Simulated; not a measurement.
# Cu2O4Rb2, a composed functional: a self-consistent calculation at fixed positions

Program: an electronic-structure code (development build), plane waves with its own PAW datasets. The cell matches entry 1527506 of the Crystallography Open Database, at 1.030 times its volume per atom.

## Input

Lengths are in Å, energies in eV and positions fractional. Keys for the starting density, mixing and convergence are left out.

```yaml
crystal:
  lattice:
    - [2.41401901, 6.07039927, 0.0]
    - [2.41401901, -6.07039927, 0.0]
    - [0.0, 0.0, -5.48457038]
  atoms:
    - { symbol: Cu, position: [0.0, 0.0, 0.75] }
    - { symbol: Cu, position: [0.0, 0.0, 0.25] }
    - { symbol: O, position: [0.104, 0.896, 0.0] }
    - { symbol: O, position: [0.896, 0.104, 0.5] }
    - { symbol: O, position: [0.896, 0.104, 0.0] }
    - { symbol: O, position: [0.104, 0.896, 0.5] }
    - { symbol: Rb, position: [0.308, 0.692, 0.75] }
    - { symbol: Rb, position: [0.692, 0.308, 0.25] }
kpoints:
  mp_grid: { grid: [4, 4, 4], shift: [0.5, 0.5, 0.0] }
magnetization:
  spin_polarized: false
scf:
  occupations: { method: fermi_dirac, width: 0.0387 }
  lower_state_search: "off"
hamiltonian:
  pseudopotentials: { kind: paw }
  xc: { exchange: { rpbe: 0.77, b88: 0.23 }, correlation: lda }
basis:
  ecutwfc: 420
```

## Result

- Free energy: -22268.2205 eV per cell, -2783.5276 eV per atom (its zero depends on the PAW datasets)
- Energy extrapolated to zero smearing: -22268.2205 eV per cell
- Valence electrons: 80
- k-points at the start of the run: 18
- Spin: not polarised

Electrons near each atom are the smooth valence density's integral over a sphere (radii in Å: Cu 1.40, O 0.95, Rb 1.40). The spheres may overlap, only waves up to 11 Å⁻¹ are summed, and the values aren't ionic charges.

| Atom | Electrons |
|---|---|
| Cu 1 | 19.61 |
| Cu 2 | 19.61 |
| O 3 | 5.63 |
| O 4 | 5.63 |
| O 5 | 5.63 |
| O 6 | 5.63 |
| Rb 7 | 7.51 |
| Rb 8 | 7.51 |

Long-wave Fourier components of the smooth valence density, as its integral over the cell times exp(-iG·r), in electrons:

| h k l | d, Å | Re | Im |
|---|---|---|---|
| 1 -1 0 | 6.070 | 30.2 | 0.00 |
| 0 1 0 | 4.486 | 45.8 | 0.00 |
| 1 0 0 | 4.486 | 45.8 | 0.00 |
| 1 -1 1 | 4.070 | -7.62 | 0.00 |
| 1 -1 -1 | 4.070 | 7.62 | 0.00 |
| 0 1 1 | 3.473 | -9.31 | 0.00 |
| 0 1 -1 | 3.473 | 9.31 | 0.00 |
| 1 0 1 | 3.473 | 9.31 | 0.00 |
| 1 0 -1 | 3.473 | -9.31 | 0.00 |
| 1 -2 0 | 3.102 | 29.9 | 0.00 |
| 2 -1 0 | 3.102 | 29.9 | 0.00 |
| 2 -2 0 | 3.035 | 13.9 | 0.00 |
| 0 0 2 | 2.742 | -17.9 | 0.00 |
| 1 -2 1 | 2.700 | -3.36 | 0.00 |

This state isn't known to be the ground state.
